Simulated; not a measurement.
# As4Ir8, PBEsol: a self-consistent calculation at fixed positions

Program: an electronic-structure code (development build), plane waves with its own PAW datasets. The cell is a known structure type with other elements put in, then strained and with its atoms displaced. It was generated, and needn't be a real material.

## Input

Lengths are in Å, energies in eV and positions fractional. Keys for the starting density, mixing and convergence are left out.

```yaml
crystal:
  lattice:
    - [10.028317, 0.026383, -0.005875]
    - [0.014558, 5.545652, 0.006066]
    - [-0.00172, 0.003218, 2.949111]
  atoms:
    - { symbol: As, position: [0.100562, 0.443374, 0.261661] }
    - { symbol: As, position: [0.884459, 0.62182, 0.751783] }
    - { symbol: As, position: [0.616201, 0.084797, 0.785321] }
    - { symbol: As, position: [0.389401, 0.89984, 0.234776] }
    - { symbol: Ir, position: [0.05043, 0.836861, 0.275186] }
    - { symbol: Ir, position: [0.930186, 0.175309, 0.825102] }
    - { symbol: Ir, position: [0.563701, 0.672891, 0.748982] }
    - { symbol: Ir, position: [0.433485, 0.347591, 0.1499] }
    - { symbol: Ir, position: [0.70492, 0.350967, 0.255929] }
    - { symbol: Ir, position: [0.29787, 0.611136, 0.776023] }
    - { symbol: Ir, position: [0.214196, 0.168609, 0.743761] }
    - { symbol: Ir, position: [0.804957, 0.898541, 0.257132] }
kpoints:
  mp_grid: { grid: [2, 3, 6], shift: [0.5, 0.0, 0.0] }
magnetization:
  spin_polarized: false
scf:
  occupations: { method: fermi_dirac, width: 0.0166 }
hamiltonian:
  pseudopotentials: { kind: paw }
  xc: pbesol
basis:
  ecutwfc: 420
```

## Result

- Free energy: -113637.1525 eV per cell, -9469.7627 eV per atom (its zero depends on the PAW datasets)
- Energy extrapolated to zero smearing: -113637.1482 eV per cell
- Valence electrons: 196
- k-points at the start of the run: 18
- Spin: not polarised

Electrons near each atom are the smooth valence density's integral over a sphere (radii in Å: As 1.40, Ir 1.40). The spheres may overlap, only waves up to 11 Å⁻¹ are summed, and the values aren't ionic charges.

| Atom | Electrons |
|---|---|
| As 1 | 14.96 |
| As 2 | 15.04 |
| As 3 | 15.11 |
| As 4 | 14.75 |
| Ir 5 | 16.46 |
| Ir 6 | 16.42 |
| Ir 7 | 16.33 |
| Ir 8 | 16.50 |
| Ir 9 | 16.51 |
| Ir 10 | 16.69 |
| Ir 11 | 16.28 |
| Ir 12 | 16.86 |

Long-wave Fourier components of the smooth valence density, as its integral over the cell times exp(-iG·r), in electrons:

| h k l | d, Å | Re | Im |
|---|---|---|---|
| 1 0 0 | 10.028 | 0.70 | 2.53 |
| 0 1 0 | 5.546 | -1.80 | -0.33 |
| 2 0 0 | 5.014 | 1.77 | 6.35 |
| 1 1 0 | 4.864 | 3.76 | 10.6 |
| 1 -1 0 | 4.842 | 3.98 | 7.04 |
| 2 1 0 | 3.729 | -14.0 | 11.1 |
| 2 -1 0 | 3.710 | 12.7 | -5.33 |
| 3 0 0 | 3.343 | 4.28 | 2.09 |
| 0 0 1 | 2.949 | 11.6 | 0.62 |
| 3 1 0 | 2.869 | 3.76 | 1.51 |
| 3 -1 0 | 2.856 | 3.02 | 4.52 |
| 1 0 -1 | 2.830 | -4.11 | 3.88 |
| 1 0 1 | 2.828 | -7.70 | -4.89 |
| 0 2 0 | 2.773 | -6.45 | -0.07 |

This state isn't known to be the ground state.
